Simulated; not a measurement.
# Hf7O16, r2SCAN: a self-consistent calculation at fixed positions

Program: an electronic-structure code (development build), plane waves with its own PAW datasets. The cell is a crystal's, with a point defect. It was generated, and needn't be a real material.

## Input

Lengths are in Å, energies in eV and positions fractional. Keys for the starting density, mixing and convergence are left out.

```yaml
crystal:
  lattice:
    - [0.0, 5.05950122, 5.05950122]
    - [5.05950122, 0.0, 5.05950122]
    - [5.05950122, 5.05950122, 0.0]
  atoms:
    - { symbol: Hf, position: [0.0, 0.0, 0.5] }
    - { symbol: Hf, position: [0.0, 0.5, 0.0] }
    - { symbol: Hf, position: [0.0, 0.5, 0.5] }
    - { symbol: Hf, position: [0.5, 0.0, 0.0] }
    - { symbol: Hf, position: [0.5, 0.0, 0.5] }
    - { symbol: Hf, position: [0.5, 0.5, 0.0] }
    - { symbol: Hf, position: [0.5, 0.5, 0.5] }
    - { symbol: O, position: [0.125069534, 0.125069534, 0.125069534], spin: 0.25 }
    - { symbol: O, position: [0.125069534, 0.125069534, 0.624791398], spin: 0.25 }
    - { symbol: O, position: [0.125069534, 0.624791398, 0.125069534], spin: 0.25 }
    - { symbol: O, position: [0.125, 0.625, 0.625] }
    - { symbol: O, position: [0.624791398, 0.125069534, 0.125069534], spin: 0.25 }
    - { symbol: O, position: [0.625, 0.125, 0.625] }
    - { symbol: O, position: [0.625, 0.625, 0.125] }
    - { symbol: O, position: [0.625, 0.625, 0.625] }
    - { symbol: O, position: [0.375, 0.375, 0.375] }
    - { symbol: O, position: [0.375, 0.375, 0.875] }
    - { symbol: O, position: [0.375, 0.875, 0.375] }
    - { symbol: O, position: [0.375208602, 0.874930466, 0.874930466], spin: 0.25 }
    - { symbol: O, position: [0.875, 0.375, 0.375] }
    - { symbol: O, position: [0.874930466, 0.375208602, 0.874930466], spin: 0.25 }
    - { symbol: O, position: [0.874930466, 0.874930466, 0.375208602], spin: 0.25 }
    - { symbol: O, position: [0.874930466, 0.874930466, 0.874930466], spin: 0.25 }
kpoints:
  mp_grid: { grid: [3, 3, 3], shift: [0.0, 0.0, 0.0] }
magnetization:
  spin_polarized: true
scf:
  occupations: { method: gaussian, width: 0.0104 }
hamiltonian:
  pseudopotentials: { kind: paw }
  xc: r2scan
basis:
  ecutwfc: 500
total_charge: -2
```

## Result

- Free energy: -119231.0396 eV per cell, -5183.9582 eV per atom (its zero depends on the PAW datasets)
- Energy extrapolated to zero smearing: -119231.0391 eV per cell
- Valence electrons: 280
- k-points at the start of the run: 4
- Spin: collinear

Electrons near each atom are the smooth valence density's integral over a sphere (radii in Å: Hf 1.40, O 0.95). The spheres may overlap, only waves up to 11 Å⁻¹ are summed, and the values aren't ionic charges. The spin moments are the program's own, from other spheres that don't overlap.

| Atom | Electrons | Spin moment, μB |
|---|---|---|
| Hf 1 | 24.19 | -0.01 |
| Hf 2 | 24.19 | -0.01 |
| Hf 3 | 24.19 | -0.01 |
| Hf 4 | 24.19 | -0.01 |
| Hf 5 | 24.19 | -0.01 |
| Hf 6 | 24.19 | -0.01 |
| Hf 7 | 24.19 | 0.00 |
| O 8 | 5.73 | 0.23 |
| O 9 | 5.73 | 0.23 |
| O 10 | 5.73 | 0.23 |
| O 11 | 5.88 | 0.03 |
| O 12 | 5.73 | 0.23 |
| O 13 | 5.88 | 0.03 |
| O 14 | 5.88 | 0.03 |
| O 15 | 5.88 | 0.03 |
| O 16 | 5.88 | 0.03 |
| O 17 | 5.88 | 0.03 |
| O 18 | 5.88 | 0.03 |
| O 19 | 5.73 | 0.23 |
| O 20 | 5.88 | 0.03 |
| O 21 | 5.73 | 0.23 |
| O 22 | 5.73 | 0.23 |
| O 23 | 5.73 | 0.23 |

Long-wave Fourier components of the smooth valence density, as its integral over the cell times exp(-iG·r), in electrons:

| h k l | d, Å | Re | Im |
|---|---|---|---|
| 0 0 1 | 5.842 | -22.6 | 0.00 |
| 0 1 0 | 5.842 | -22.6 | 0.00 |
| 1 0 0 | 5.842 | -22.6 | 0.00 |
| 1 1 1 | 5.842 | -22.6 | 0.00 |
| 0 1 1 | 5.059 | -21.8 | 0.00 |
| 1 0 1 | 5.059 | -21.8 | 0.00 |
| 1 1 0 | 5.059 | -21.8 | 0.00 |
| 0 1 -1 | 3.578 | -19.0 | 0.00 |
| 1 0 -1 | 3.578 | -19.0 | 0.00 |
| 1 1 2 | 3.578 | -19.0 | 0.00 |
| 1 2 1 | 3.578 | -19.0 | 0.00 |
| 1 -1 0 | 3.578 | -19.0 | 0.00 |
| 2 1 1 | 3.578 | -19.0 | 0.00 |
| 0 1 2 | 3.051 | -17.4 | 0.00 |

This state isn't known to be the ground state.
